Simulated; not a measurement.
# Fe2Si2Dy, PBE with spin-orbit coupling: a self-consistent calculation at fixed positions

Program: an electronic-structure code (development build), plane waves with its own PAW datasets. The cell is a known structure type with other elements put in, at an estimated volume. It was generated, and needn't be a real material.

## Input

Lengths are in Å, energies in eV and positions fractional. Keys for the starting density, mixing and convergence are left out.

```yaml
crystal:
  lattice:
    - [0.0, 3.97636731, 0.0]
    - [3.97636731, 0.0, 0.0]
    - [1.98818366, 1.98818366, -4.83381587]
  atoms:
    - { symbol: Fe, position: [0.75, 0.25, 0.5], spin: 4, spin_axis: [0.0, 1.0, 0.0] }
    - { symbol: Fe, position: [0.25, 0.75, 0.5], spin: 4, spin_axis: [0.0, 1.0, 0.0] }
    - { symbol: Si, position: [0.375, 0.375, 0.25] }
    - { symbol: Si, position: [0.625, 0.625, 0.75] }
    - { symbol: Dy, position: [0.0, 0.0, 0.0], spin: 5, spin_axis: [0.0, 1.0, 0.0] }
kpoints:
  mp_grid: { grid: [5, 5, 4], shift: [0.0, 0.0, 0.5] }
magnetization:
  noncollinear: true
  spin_orbit: true
scf:
  occupations: { method: gaussian, width: 0.263 }
hamiltonian:
  pseudopotentials: { kind: paw_fr }
  xc: pbe
basis:
  ecutwfc: 420
```

## Result

- Free energy: -20853.6730 eV per cell, -4170.7346 eV per atom (its zero depends on the PAW datasets)
- Energy extrapolated to zero smearing: -20853.5336 eV per cell
- Valence electrons: 60
- k-points at the start of the run: 50
- Spin: spinor wavefunctions
- Total spin moment of the cell: about (2.0, 2.8, 4.9) μB

Electrons near each atom are the smooth valence density's integral over a sphere (radii in Å: Fe 1.40, Si 1.40, Dy 1.40). The spheres may overlap, only waves up to 11 Å⁻¹ are summed, and the values aren't ionic charges. The spin moments are the program's own, under a smooth weight round each atom that overlaps its neighbours', so an atom can show some of a neighbour's spin and they needn't add up to the total.

| Atom | Electrons | Spin moment (x, y, z), μB |
|---|---|---|
| Fe 1 | 16.04 | 0.22, 0.30, 0.56 |
| Fe 2 | 16.04 | 0.22, 0.30, 0.56 |
| Si 3 | 3.85 | -0.01, -0.01, -0.01 |
| Si 4 | 3.85 | -0.01, -0.01, -0.01 |
| Dy 5 | 17.82 | 1.54, 2.10, 3.66 |

Long-wave Fourier components of the smooth valence density, as its integral over the cell times exp(-iG·r), in electrons:

| h k l | d, Å | Re | Im |
|---|---|---|---|
| 0 0 1 | 4.834 | -11.7 | 0.00 |
| 0 1 0 | 3.678 | 11.8 | 0.00 |
| 0 1 1 | 3.678 | 11.8 | 0.00 |
| 1 0 0 | 3.678 | 11.8 | 0.00 |
| 1 0 1 | 3.678 | 11.8 | 0.00 |
| 1 -1 0 | 2.812 | -8.32 | 0.00 |
| 1 1 1 | 2.812 | -8.32 | 0.00 |
| 0 1 2 | 2.504 | 11.6 | 0.00 |
| 0 1 -1 | 2.504 | 11.6 | 0.00 |
| 1 0 2 | 2.504 | 11.6 | 0.00 |
| 1 0 -1 | 2.504 | 11.6 | 0.00 |
| 1 1 0 | 2.430 | 30.4 | 0.00 |
| 1 1 2 | 2.430 | 30.4 | 0.00 |
| 1 -1 1 | 2.430 | 30.4 | 0.00 |

This state isn't known to be the ground state. An open f shell has many self-consistent states, and a run often ends in a higher one.
